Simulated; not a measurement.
# BaSb2O6, r2SCAN: a self-consistent calculation at fixed positions

Program: an electronic-structure code (development build), plane waves with its own PAW datasets. The cell is strained, with displaced atoms. It was generated, and needn't be a real material.

## Input

Lengths are in Å, energies in eV and positions fractional. Keys for the starting density, mixing and convergence are left out.

```yaml
crystal:
  lattice:
    - [2.680023, 4.599964, 0.025038]
    - [-2.641233, 4.577569, 0.101479]
    - [-0.083023, 0.079333, 5.703524]
  atoms:
    - { symbol: Ba, position: [0.00142, 0.023232, 0.988786] }
    - { symbol: Sb, position: [0.259159, 0.396445, 0.489378] }
    - { symbol: Sb, position: [0.642593, 0.69296, 0.487973] }
    - { symbol: O, position: [0.381969, 0.60519, 0.276579] }
    - { symbol: O, position: [0.9846, 0.429774, 0.269723] }
    - { symbol: O, position: [0.577723, 0.028959, 0.323242] }
    - { symbol: O, position: [0.973563, 0.575618, 0.690752] }
    - { symbol: O, position: [0.637683, 0.390918, 0.656211] }
    - { symbol: O, position: [0.406636, 0.988878, 0.68875] }
kpoints:
  mp_grid: { grid: [4, 4, 3], shift: [0.5, 0.5, 0.0] }
magnetization:
  spin_polarized: false
scf:
  occupations: { method: fermi_dirac, width: 0.0976 }
  lower_state_search: "off"
hamiltonian:
  pseudopotentials: { kind: paw }
  xc: r2scan
basis:
  ecutwfc: 500
```

## Result

- Free energy: -22374.3776 eV per cell, -2486.0420 eV per atom (its zero depends on the PAW datasets)
- Energy extrapolated to zero smearing: -22374.3776 eV per cell
- Valence electrons: 76
- k-points at the start of the run: 24
- Spin: not polarised

Electrons near each atom are the smooth valence density's integral over a sphere (radii in Å: Ba 1.40, Sb 1.40, O 0.95). The spheres may overlap, only waves up to 11 Å⁻¹ are summed, and the values aren't ionic charges.

| Atom | Electrons |
|---|---|
| Ba 1 | 7.32 |
| Sb 2 | 14.22 |
| Sb 3 | 14.53 |
| O 4 | 5.80 |
| O 5 | 5.83 |
| O 6 | 5.84 |
| O 7 | 5.95 |
| O 8 | 5.81 |
| O 9 | 5.82 |

Long-wave Fourier components of the smooth valence density, as the integral over the cell of the density times exp(-iG·r), in electrons:

| h k l | d, Å | Re | Im |
|---|---|---|---|
| 0 0 1 | 5.700 | -28.9 | -2.32 |
| 1 0 0 | 4.620 | -7.91 | -1.02 |
| 1 1 0 | 4.587 | -13.8 | -2.89 |
| 0 1 0 | 4.584 | -14.4 | 2.25 |
| 0 1 1 | 3.642 | 17.5 | -0.56 |
| 1 1 1 | 3.623 | 19.9 | -0.50 |
| 1 0 -1 | 3.609 | 17.0 | -1.34 |
| 1 0 1 | 3.570 | 12.5 | 1.59 |
| 1 1 -1 | 3.526 | 13.9 | -0.34 |
| 0 1 -1 | 3.506 | 15.7 | -5.16 |
| 0 0 2 | 2.850 | 0.51 | -1.26 |
| 2 1 0 | 2.662 | 7.77 | 3.51 |
| 1 -1 0 | 2.660 | 1.06 | 6.88 |
| 1 2 0 | 2.641 | 9.94 | -3.61 |

This state isn't known to be the ground state.
